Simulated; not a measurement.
# Ge3Ce3Ag3, RPBE: a self-consistent calculation at fixed positions

Program: an electronic-structure code (development build), plane waves with its own PAW datasets. The cell is a known structure type with other elements put in, at an estimated volume. It was generated, and needn't be a real material.

## Input

Lengths are in Å, energies in eV and positions fractional. Keys for the starting density, mixing and convergence are left out.

```yaml
crystal:
  lattice:
    - [7.368059, 0.0, 0.0]
    - [-3.68403, 6.380929, 0.0]
    - [0.0, 0.0, 4.323945]
  atoms:
    - { symbol: Ge, position: [0.0, 0.0, 0.0] }
    - { symbol: Ce, position: [0.58159, 0.0, 0.0] }
    - { symbol: Ce, position: [0.41841, 0.41841, 0.0] }
    - { symbol: Ce, position: [0.0, 0.58159, 0.0] }
    - { symbol: Ge, position: [0.3333, 0.6667, 0.5] }
    - { symbol: Ge, position: [0.6667, 0.3333, 0.5] }
    - { symbol: Ag, position: [0.25011, 0.0, 0.5] }
    - { symbol: Ag, position: [0.74989, 0.74989, 0.5] }
    - { symbol: Ag, position: [0.0, 0.25011, 0.5] }
kpoints:
  mp_grid: { grid: [3, 3, 4], shift: [0.0, 0.0, 0.0] }
magnetization:
  spin_polarized: false
scf:
  occupations: { method: fermi_dirac }
  lower_state_search: "off"
hamiltonian:
  pseudopotentials: { kind: paw }
  xc: rpbe
basis:
  ecutwfc: 420
```

## Result

- Free energy: -55458.6699 eV per cell, -6162.0744 eV per atom (its zero depends on the PAW datasets)
- Energy extrapolated to zero smearing: -55458.2903 eV per cell
- Valence electrons: 135
- k-points at the start of the run: 12
- Spin: not polarised

Electrons near each atom are the smooth valence density's integral over a sphere (radii in Å: Ge 1.40, Ce 1.40, Ag 1.40). The spheres may overlap, only waves up to 11 Å⁻¹ are summed, and the values aren't ionic charges.

| Atom | Electrons |
|---|---|
| Ge 1 | 12.91 |
| Ce 2 | 9.34 |
| Ce 3 | 9.34 |
| Ce 4 | 9.34 |
| Ge 5 | 13.02 |
| Ge 6 | 13.02 |
| Ag 7 | 18.03 |
| Ag 8 | 18.03 |
| Ag 9 | 18.03 |

Long-wave Fourier components of the smooth valence density, as its integral over the cell times exp(-iG·r), in electrons:

| h k l | d, Å | Re | Im |
|---|---|---|---|
| 1 0 0 | 6.381 | 10.1 | 0.00 |
| 0 1 0 | 6.381 | 10.1 | 0.00 |
| 1 -1 0 | 6.381 | 10.1 | 0.00 |
| 0 0 1 | 4.324 | -36.0 | 0.00 |
| 1 1 0 | 3.684 | 10.6 | -17.4 |
| 1 -2 0 | 3.684 | 10.6 | -17.4 |
| 2 -1 0 | 3.684 | 10.6 | 17.4 |
| 1 0 1 | 3.579 | 2.80 | 0.00 |
| 1 0 -1 | 3.579 | 2.80 | 0.00 |
| 0 1 1 | 3.579 | 2.80 | 0.00 |
| 0 1 -1 | 3.579 | 2.80 | 0.00 |
| 1 -1 1 | 3.579 | 2.81 | 0.00 |
| 1 -1 -1 | 3.579 | 2.81 | 0.00 |
| 2 0 0 | 3.191 | -3.06 | 0.00 |

This state isn't known to be the ground state.
